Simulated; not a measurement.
# Ge3Sm3Pt3, r2SCAN: a self-consistent calculation at fixed positions

Program: an electronic-structure code (development build), plane waves with its own PAW datasets. The cell is a known structure type with other elements put in, at an estimated volume. It was generated, and needn't be a real material.

## Input

Lengths are in Å, energies in eV and positions fractional. Keys for the starting density, mixing and convergence are left out.

```yaml
crystal:
  lattice:
    - [3.66108915, 6.34119049, 0.0]
    - [-3.66108915, 6.34119049, 0.0]
    - [0.0, 0.0, 3.7190489]
  atoms:
    - { symbol: Ge, position: [0.245, 0.755, 0.0] }
    - { symbol: Ge, position: [0.755, 0.0, 0.0] }
    - { symbol: Ge, position: [0.0, 0.245, 0.0] }
    - { symbol: Sm, position: [0.585, 0.415, 0.5] }
    - { symbol: Sm, position: [0.415, 0.0, 0.5] }
    - { symbol: Sm, position: [0.0, 0.585, 0.5] }
    - { symbol: Pt, position: [0.3333, 0.3334, 0.0] }
    - { symbol: Pt, position: [0.6667, 0.6666, 0.0] }
    - { symbol: Pt, position: [0.0, 0.0, 0.5] }
kpoints:
  mp_grid: { grid: [3, 3, 5], shift: [0.0, 0.0, 0.0] }
magnetization:
  spin_polarized: false
scf:
  occupations: { method: gaussian, width: 0.0246 }
  lower_state_search: standard
hamiltonian:
  pseudopotentials: { kind: paw }
  xc: r2scan
basis:
  ecutwfc: 500
```

## Result

- Free energy: -75287.2189 eV per cell, -8365.2465 eV per atom (its zero depends on the PAW datasets)
- Valence electrons: 144
- Spin: not polarised

Electrons near each atom are the smooth valence density's integral over a sphere (radii in Å: Ge 1.40, Sm 1.40, Pt 1.40). The spheres may overlap, only waves up to 11 Å⁻¹ are summed, and the values aren't ionic charges.

| Atom | Electrons |
|---|---|
| Ge 1 | 13.08 |
| Ge 2 | 13.08 |
| Ge 3 | 13.08 |
| Sm 4 | 13.88 |
| Sm 5 | 13.88 |
| Sm 6 | 13.88 |
| Pt 7 | 17.15 |
| Pt 8 | 17.15 |
| Pt 9 | 17.26 |

Long-wave Fourier components of the smooth valence density, as the integral over the cell of the density times exp(-iG·r), in electrons:

| h k l | d, Å | Re | Im |
|---|---|---|---|
| 0 1 0 | 6.341 | 3.63 | 0.00 |
| 1 0 0 | 6.341 | 3.64 | 0.00 |
| 1 1 0 | 6.341 | 3.64 | 0.00 |
| 0 0 1 | 3.719 | 14.2 | 0.00 |
| 1 2 0 | 3.661 | 15.4 | 1.22 |
| 1 -1 0 | 3.661 | 15.4 | 1.22 |
| 2 1 0 | 3.661 | 15.4 | -1.22 |
| 0 1 1 | 3.208 | -5.91 | 0.00 |
| 0 1 -1 | 3.208 | -5.92 | 0.00 |
| 1 0 1 | 3.208 | -5.89 | 0.00 |
| 1 0 -1 | 3.208 | -5.91 | 0.00 |
| 1 1 1 | 3.208 | -5.91 | 0.00 |
| 1 1 -1 | 3.208 | -5.89 | 0.00 |
| 0 2 0 | 3.171 | 7.97 | 0.00 |

This state isn't known to be the ground state. Spin polarisation was switched off, and a magnetic state may lie much lower.
